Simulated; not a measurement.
# Hg5Lu5, PBE: a self-consistent calculation at fixed positions

Program: an electronic-structure code (development build), plane waves with its own PAW datasets. The cell is a slab in vacuum. It was generated, and needn't be a real material.

## Input

Lengths are in Å, energies in eV and positions fractional. Keys for the starting density, mixing and convergence are left out.

```yaml
crystal:
  lattice:
    - [3.526977, 0.0, 0.0]
    - [-0.300384, 5.041274, 0.0]
    - [0.0, 0.0, 25.085684]
  atoms:
    - { symbol: Hg, position: [0.046802, 0.698026, 0.05752] }
    - { symbol: Hg, position: [0.05884, 0.242622, 0.148356] }
    - { symbol: Hg, position: [0.967729, 0.80518, 0.244448] }
    - { symbol: Hg, position: [0.024915, 0.278699, 0.347178] }
    - { symbol: Hg, position: [0.15982, 0.83764, 0.433903] }
    - { symbol: Lu, position: [0.503241, 0.195754, 0.047157] }
    - { symbol: Lu, position: [0.514058, 0.7232, 0.154224] }
    - { symbol: Lu, position: [0.53806, 0.237377, 0.248459] }
    - { symbol: Lu, position: [0.668314, 0.803435, 0.339489] }
    - { symbol: Lu, position: [0.650378, 0.245433, 0.452649] }
kpoints:
  mp_grid: { grid: [5, 4, 1], shift: [0.0, 0.5, 0.0] }
magnetization:
  spin_polarized: false
scf:
  occupations: { method: fermi_dirac }
  lower_state_search: "off"
hamiltonian:
  pseudopotentials: { kind: paw }
  xc: pbe
basis:
  ecutwfc: 420
```

## Result

- Free energy: -142729.2443 eV per cell, -14272.9244 eV per atom (its zero depends on the PAW datasets)
- Energy extrapolated to zero smearing: -142729.1209 eV per cell
- Valence electrons: 225
- k-points at the start of the run: 10
- Spin: not polarised

Electrons near each atom are the smooth valence density's integral over a sphere (radii in Å: Hg 1.40, Lu 1.40). The spheres may overlap, only waves up to 11 Å⁻¹ are summed, and the values aren't ionic charges.

| Atom | Electrons |
|---|---|
| Hg 1 | 18.72 |
| Hg 2 | 18.80 |
| Hg 3 | 18.95 |
| Hg 4 | 18.81 |
| Hg 5 | 18.78 |
| Lu 6 | 22.78 |
| Lu 7 | 22.96 |
| Lu 8 | 22.98 |
| Lu 9 | 23.07 |
| Lu 10 | 22.85 |

Long-wave Fourier components of the smooth valence density, as its integral over the cell times exp(-iG·r), in electrons:

| h k l | d, Å | Re | Im |
|---|---|---|---|
| 0 0 1 | 25.086 | 2.62 | -148 |
| 0 0 2 | 12.543 | -7.25 | -1.37 |
| 0 0 3 | 8.362 | 1.17 | -48.1 |
| 0 0 4 | 6.271 | -1.84 | -0.58 |
| 0 1 0 | 5.041 | 19.8 | -8.51 |
| 0 0 5 | 5.017 | 1.78 | -36.4 |
| 0 1 1 | 4.942 | -9.11 | -8.52 |
| 0 1 -1 | 4.942 | -11.4 | 16.3 |
| 0 1 2 | 4.678 | 2.24 | -0.71 |
| 0 1 -2 | 4.678 | -2.20 | -24.3 |
| 0 1 3 | 4.317 | 3.02 | 0.15 |
| 0 1 -3 | 4.317 | 6.54 | 3.50 |
| 0 0 6 | 4.181 | -1.99 | -1.23 |
| 0 1 4 | 3.929 | 9.36 | -18.3 |

This state isn't known to be the ground state.
